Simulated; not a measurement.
# F6IrPd, r2SCAN: a self-consistent calculation at fixed positions

Program: an electronic-structure code (development build), plane waves with its own PAW datasets. The cell is a known structure type with other elements put in, then strained and with its atoms displaced. It was generated, and needn't be a real material.

## Input

Lengths are in Å, energies in eV and positions fractional. Keys for the starting density, mixing and convergence are left out.

```yaml
crystal:
  lattice:
    - [2.443261, 4.23485, -0.000346]
    - [-2.440542, 4.23328, -0.000231]
    - [-0.00101, -2.82301, 4.417239]
  atoms:
    - { symbol: F, position: [0.235405, 0.626075, 0.768051] }
    - { symbol: F, position: [0.904839, 0.259746, 0.782644] }
    - { symbol: F, position: [0.618732, 0.91653, 0.779019] }
    - { symbol: F, position: [0.749823, 0.377468, 0.222903] }
    - { symbol: F, position: [0.095564, 0.750565, 0.226608] }
    - { symbol: F, position: [0.38844, 0.082941, 0.224687] }
    - { symbol: Ir, position: [0.499755, 0.505952, 0.504372] }
    - { symbol: Pd, position: [0.005553, 0.993468, 0.999321] }
kpoints:
  mp_grid: { grid: [5, 5, 4], shift: [0.0, 0.5, 0.0] }
magnetization:
  spin_polarized: false
scf:
  occupations: { method: fermi_dirac, width: 0.0395 }
  lower_state_search: "off"
hamiltonian:
  pseudopotentials: { kind: paw }
  xc: r2scan
basis:
  ecutwfc: 500
```

## Result

- Free energy: -23784.7694 eV per cell, -2973.0962 eV per atom (its zero depends on the PAW datasets)
- Energy extrapolated to zero smearing: -23784.7508 eV per cell
- Valence electrons: 77
- k-points at the start of the run: 51
- Spin: not polarised

Electrons near each atom are the smooth valence density's integral over a sphere (radii in Å: F 0.96, Ir 1.40, Pd 1.40). The spheres may overlap, only waves up to 11 Å⁻¹ are summed, and the values aren't ionic charges.

| Atom | Electrons |
|---|---|
| F 1 | 6.86 |
| F 2 | 6.82 |
| F 3 | 6.83 |
| F 4 | 6.82 |
| F 5 | 6.84 |
| F 6 | 6.82 |
| Ir 7 | 16.07 |
| Pd 8 | 19.20 |

Long-wave Fourier components of the smooth valence density, as its integral over the cell times exp(-iG·r), in electrons:

| h k l | d, Å | Re | Im |
|---|---|---|---|
| 0 0 1 | 4.417 | 7.43 | 0.36 |
| 1 1 -1 | 4.033 | 2.91 | 0.23 |
| 1 0 0 | 4.031 | 2.88 | -0.26 |
| 0 1 0 | 4.029 | 2.95 | 1.12 |
| 1 1 0 | 3.568 | 26.7 | -0.03 |
| 1 0 -1 | 3.567 | 26.8 | -0.22 |
| 0 1 -1 | 3.565 | 26.8 | 0.21 |
| 1 1 -2 | 2.609 | 16.2 | 0.07 |
| 1 0 1 | 2.608 | 16.7 | 0.60 |
| 0 1 1 | 2.608 | 17.0 | -0.81 |
| 2 1 -1 | 2.445 | 3.79 | -0.41 |
| 1 2 -1 | 2.443 | 4.75 | 0.32 |
| 1 -1 0 | 2.442 | 1.73 | -0.92 |
| 1 1 1 | 2.246 | 0.88 | -0.22 |

This state isn't known to be the ground state.
